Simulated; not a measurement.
# LuLi, PBEsol: a self-consistent calculation at fixed positions

Program: an electronic-structure code (development build), plane waves with its own PAW datasets. The cell is a known structure type with other elements put in, at an estimated volume. It was generated, and needn't be a real material.

## Input

Lengths are in Å, energies in eV and positions fractional. Keys for the starting density, mixing and convergence are left out.

```yaml
crystal:
  lattice:
    - [0.0, 2.918464, 2.918464]
    - [2.918464, 0.0, 2.918464]
    - [2.918464, 2.918464, 0.0]
  atoms:
    - { symbol: Lu, position: [0.0, 0.0, 0.0] }
    - { symbol: Li, position: [0.5, 0.5, 0.5] }
kpoints:
  mp_grid: { grid: [5, 5, 5], shift: [0.0, 0.0, 0.0] }
magnetization:
  spin_polarized: false
scf:
  occupations: { method: fermi_dirac }
  lower_state_search: "off"
hamiltonian:
  pseudopotentials: { kind: paw }
  xc: pbesol
basis:
  ecutwfc: 420
```

## Result

- Free energy: -14813.3377 eV per cell, -7406.6688 eV per atom (its zero depends on the PAW datasets)
- Energy extrapolated to zero smearing: -14813.2951 eV per cell
- Valence electrons: 28
- k-points at the start of the run: 10
- Spin: not polarised

Electrons near each atom are the smooth valence density's integral over a sphere (radii in Å: Lu 1.40, Li 1.40). The spheres may overlap, only waves up to 11 Å⁻¹ are summed, and the values aren't ionic charges.

| Atom | Electrons |
|---|---|
| Lu 1 | 22.69 |
| Li 2 | 2.82 |

Long-wave Fourier components of the smooth valence density, as its integral over the cell times exp(-iG·r), in electrons:

| h k l | d, Å | Re | Im |
|---|---|---|---|
| 0 1 0 | 3.370 | 16.2 | 0.00 |
| 1 0 0 | 3.370 | 16.2 | 0.00 |
| 1 1 1 | 3.370 | 16.2 | 0.00 |
| 0 0 1 | 3.370 | 16.2 | 0.00 |
| 0 1 1 | 2.918 | 18.5 | 0.00 |
| 1 0 1 | 2.918 | 18.5 | 0.00 |
| 1 1 0 | 2.918 | 18.5 | 0.00 |
| 1 -1 0 | 2.064 | 14.5 | 0.00 |
| 0 1 -1 | 2.064 | 14.5 | 0.00 |
| 1 0 -1 | 2.064 | 14.5 | 0.00 |
| 1 2 1 | 2.064 | 14.5 | 0.00 |
| 2 1 1 | 2.064 | 14.5 | 0.00 |
| 1 1 2 | 2.064 | 14.5 | 0.00 |
| 1 -1 1 | 1.760 | 9.52 | 0.00 |

This state isn't known to be the ground state.
